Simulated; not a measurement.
# Au2Sc2, r2SCAN: a self-consistent calculation at fixed positions

Program: an electronic-structure code (development build), plane waves with its own PAW datasets. The cell is a crystal's, with a point defect. It was generated, and needn't be a real material.

## Input

Lengths are in Å, energies in eV and positions fractional. Keys for the starting density, mixing and convergence are left out.

```yaml
crystal:
  lattice:
    - [6.619754, 0.005768, -0.03202]
    - [0.002884, 3.354554, 0.003215]
    - [-0.01601, 0.003215, 3.30672]
  atoms:
    - { symbol: Au, position: [0.227697, 0.502002, 0.465098] }
    - { symbol: Sc, position: [0.751155, 0.556651, 0.570674] }
    - { symbol: Au, position: [0.004909, 0.005942, 0.992743] }
    - { symbol: Sc, position: [0.484287, 0.021722, 0.049143] }
kpoints:
  mp_grid: { grid: [3, 5, 5], shift: [0.0, 0.0, 0.0] }
magnetization:
  spin_polarized: false
scf:
  occupations: { method: fermi_dirac }
  lower_state_search: "off"
hamiltonian:
  pseudopotentials: { kind: paw }
  xc: r2scan
basis:
  ecutwfc: 500
```

## Result

- Free energy: -30609.6394 eV per cell, -7652.4098 eV per atom (its zero depends on the PAW datasets)
- Energy extrapolated to zero smearing: -30609.5712 eV per cell
- Valence electrons: 60
- k-points at the start of the run: 38
- Spin: not polarised

Electrons near each atom are the smooth valence density's integral over a sphere (radii in Å: Au 1.40, Sc 1.40). The spheres may overlap, only waves up to 11 Å⁻¹ are summed, and the values aren't ionic charges.

| Atom | Electrons |
|---|---|
| Au 1 | 18.02 |
| Sc 2 | 9.68 |
| Au 3 | 18.03 |
| Sc 4 | 9.66 |

Long-wave Fourier components of the smooth valence density, as its integral over the cell times exp(-iG·r), in electrons:

| h k l | d, Å | Re | Im |
|---|---|---|---|
| 1 0 0 | 6.620 | 9.96 | -8.77 |
| 0 1 0 | 3.354 | 0.36 | 1.14 |
| 2 0 0 | 3.310 | 0.33 | -2.77 |
| 0 0 1 | 3.307 | 0.63 | -1.34 |
| 1 1 0 | 2.994 | 1.74 | 5.25 |
| 1 -1 0 | 2.990 | 6.01 | 4.31 |
| 1 0 -1 | 2.970 | 9.50 | 2.60 |
| 1 0 1 | 2.947 | -1.25 | 6.77 |
| 2 1 0 | 2.358 | 27.3 | 0.00 |
| 0 1 1 | 2.357 | 25.7 | -3.73 |
| 2 -1 0 | 2.354 | 27.0 | 5.67 |
| 0 1 -1 | 2.353 | 27.5 | -1.54 |
| 2 0 -1 | 2.351 | 26.8 | 4.06 |
| 2 0 1 | 2.328 | 25.9 | 1.40 |

This state isn't known to be the ground state.
